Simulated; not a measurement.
# Br2F8Rb2, r2SCAN with spin-orbit coupling: a self-consistent calculation at fixed positions

Program: an electronic-structure code (development build), plane waves with its own PAW datasets. The cell matches entry 1541190 of the Crystallography Open Database, at 1.029 times its volume per atom.

## Input

Lengths are in Å, energies in eV and positions fractional. Keys for the starting density, mixing and convergence are left out.

```yaml
crystal:
  lattice:
    - [0.0, 6.412269, 0.0]
    - [6.412269, 0.0, 0.0]
    - [3.206134, 3.206134, -5.799918]
  atoms:
    - { symbol: Br, position: [0.5, 0.0, 0.0] }
    - { symbol: Br, position: [0.0, 0.5, 0.0] }
    - { symbol: F, position: [0.7652, 0.2652, 0.7676] }
    - { symbol: F, position: [0.2652, 0.4672, 0.7676] }
    - { symbol: F, position: [0.4672, 0.9672, 0.7676] }
    - { symbol: F, position: [0.9672, 0.7652, 0.7676] }
    - { symbol: F, position: [0.7348, 0.5328, 0.2324] }
    - { symbol: F, position: [0.2348, 0.7348, 0.2324] }
    - { symbol: F, position: [0.0328, 0.2348, 0.2324] }
    - { symbol: F, position: [0.5328, 0.0328, 0.2324] }
    - { symbol: Rb, position: [0.0, 0.0, 0.0] }
    - { symbol: Rb, position: [0.5, 0.5, 0.0] }
kpoints:
  mp_grid: { grid: [3, 3, 3], shift: [0.0, 0.0, 0.0] }
magnetization:
  noncollinear: true
  spin_orbit: true
scf:
  occupations: { method: fermi_dirac }
hamiltonian:
  pseudopotentials: { kind: paw_fr }
  xc: r2scan
basis:
  ecutwfc: 500
```

## Result

- Free energy: -18600.3187 eV per cell, -1550.0266 eV per atom (its zero depends on the PAW datasets)
- Energy extrapolated to zero smearing: -18600.3187 eV per cell
- Valence electrons: 88
- k-points at the start of the run: 6
- Spin: spinor wavefunctions, with every site's spin moment under 0.01 μB

Electrons near each atom are the smooth valence density's integral over a sphere (radii in Å: Br 1.40, F 0.96, Rb 1.40). The spheres may overlap, only waves up to 11 Å⁻¹ are summed, and the values aren't ionic charges.

| Atom | Electrons |
|---|---|
| Br 1 | 6.67 |
| Br 2 | 6.67 |
| F 3 | 6.69 |
| F 4 | 6.69 |
| F 5 | 6.69 |
| F 6 | 6.69 |
| F 7 | 6.69 |
| F 8 | 6.69 |
| F 9 | 6.69 |
| F 10 | 6.69 |
| Rb 11 | 7.52 |
| Rb 12 | 7.52 |

Long-wave Fourier components of the smooth valence density, as its integral over the cell times exp(-iG·r), in electrons:

| h k l | d, Å | Re | Im |
|---|---|---|---|
| 0 0 1 | 5.800 | 30.0 | 0.00 |
| 1 1 1 | 4.534 | -14.2 | 0.00 |
| 1 -1 0 | 4.534 | -14.2 | 0.00 |
| 1 1 0 | 3.572 | 1.69 | 0.00 |
| 1 1 2 | 3.572 | 1.69 | 0.00 |
| 1 -1 1 | 3.572 | 1.69 | 0.00 |
| 1 -1 -1 | 3.572 | 1.69 | 0.00 |
| 0 2 1 | 3.206 | 1.24 | 0.00 |
| 2 0 1 | 3.206 | 1.24 | 0.00 |
| 0 0 2 | 2.900 | -28.6 | 0.00 |
| 0 2 0 | 2.806 | 10.6 | 0.00 |
| 0 2 2 | 2.806 | 10.6 | 0.00 |
| 2 0 0 | 2.806 | 10.6 | 0.00 |
| 2 0 2 | 2.806 | 10.6 | 0.00 |

This state isn't known to be the ground state.
